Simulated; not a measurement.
# SrSb2S6Se, LDA with spin-orbit coupling: a self-consistent calculation at fixed positions

Program: an electronic-structure code (development build), plane waves with its own PAW datasets. The cell is a crystal's, with a point defect. It was generated, and needn't be a real material.

## Input

Lengths are in Å, energies in eV and positions fractional. Keys for the starting density, mixing and convergence are left out.

```yaml
crystal:
  lattice:
    - [3.091116, 5.477554, -0.022305]
    - [-3.15012, 5.51162, -0.037405]
    - [0.015368, -0.035085, 6.293336]
  atoms:
    - { symbol: Sr, position: [0.008341, 0.995799, 0.002784] }
    - { symbol: Sb, position: [0.328374, 0.314861, 0.504835] }
    - { symbol: Sb, position: [0.670198, 0.667981, 0.488684] }
    - { symbol: S, position: [0.374709, 0.615787, 0.299361] }
    - { symbol: S, position: [0.990556, 0.380104, 0.290881] }
    - { symbol: S, position: [0.62471, 0.985307, 0.286856] }
    - { symbol: S, position: [0.992677, 0.611561, 0.692829] }
    - { symbol: S, position: [0.617932, 0.371378, 0.687688] }
    - { symbol: S, position: [0.382833, 0.013817, 0.698361] }
    - { symbol: Se, position: [0.258062, 0.453851, 0.928526] }
kpoints:
  mp_grid: { grid: [4, 4, 3], shift: [0.0, 0.0, 0.0] }
magnetization:
  noncollinear: true
  spin_orbit: true
scf:
  occupations: { method: gaussian, width: 0.1721 }
hamiltonian:
  pseudopotentials: { kind: paw_fr }
  xc: lda
total_charge: -1
basis:
  ecutwfc: 420
```

## Result

- Free energy: -26710.9016 eV per cell, -2671.0902 eV per atom (its zero depends on the PAW datasets)
- Energy extrapolated to zero smearing: -26710.8616 eV per cell
- Valence electrons: 93
- k-points at the start of the run: 26
- Spin: spinor wavefunctions, with every site's spin moment under 0.01 μB

Electrons near each atom are the smooth valence density's integral over a sphere (radii in Å: Sr 1.40, Sb 1.40, S 1.32, Se 1.40). The spheres may overlap, only waves up to 11 Å⁻¹ are summed, and the values aren't ionic charges.

| Atom | Electrons |
|---|---|
| Sr 1 | 8.06 |
| Sb 2 | 13.96 |
| Sb 3 | 13.91 |
| S 4 | 5.53 |
| S 5 | 5.64 |
| S 6 | 5.58 |
| S 7 | 5.98 |
| S 8 | 5.58 |
| S 9 | 5.73 |
| Se 10 | 15.40 |

Long-wave Fourier components of the smooth valence density, as its integral over the cell times exp(-iG·r), in electrons:

| h k l | d, Å | Re | Im |
|---|---|---|---|
| 0 0 1 | 6.293 | -14.0 | 5.09 |
| 1 1 0 | 5.494 | -14.9 | 12.8 |
| 0 1 0 | 5.452 | -21.3 | -4.80 |
| 1 0 0 | 5.402 | -9.22 | -13.9 |
| 1 1 -1 | 4.161 | 23.5 | 13.4 |
| 0 1 -1 | 4.140 | 2.92 | 2.55 |
| 1 1 1 | 4.116 | 10.0 | 10.0 |
| 1 0 -1 | 4.101 | 10.4 | -11.4 |
| 0 1 1 | 4.101 | 9.71 | -7.39 |
| 1 0 1 | 4.096 | 23.7 | -12.3 |
| 1 2 0 | 3.174 | 20.2 | -7.81 |
| 0 0 2 | 3.147 | 16.4 | 8.03 |
| 2 1 0 | 3.144 | 26.5 | 1.91 |
| 1 -1 0 | 3.120 | 18.8 | 9.26 |

This state isn't known to be the ground state.
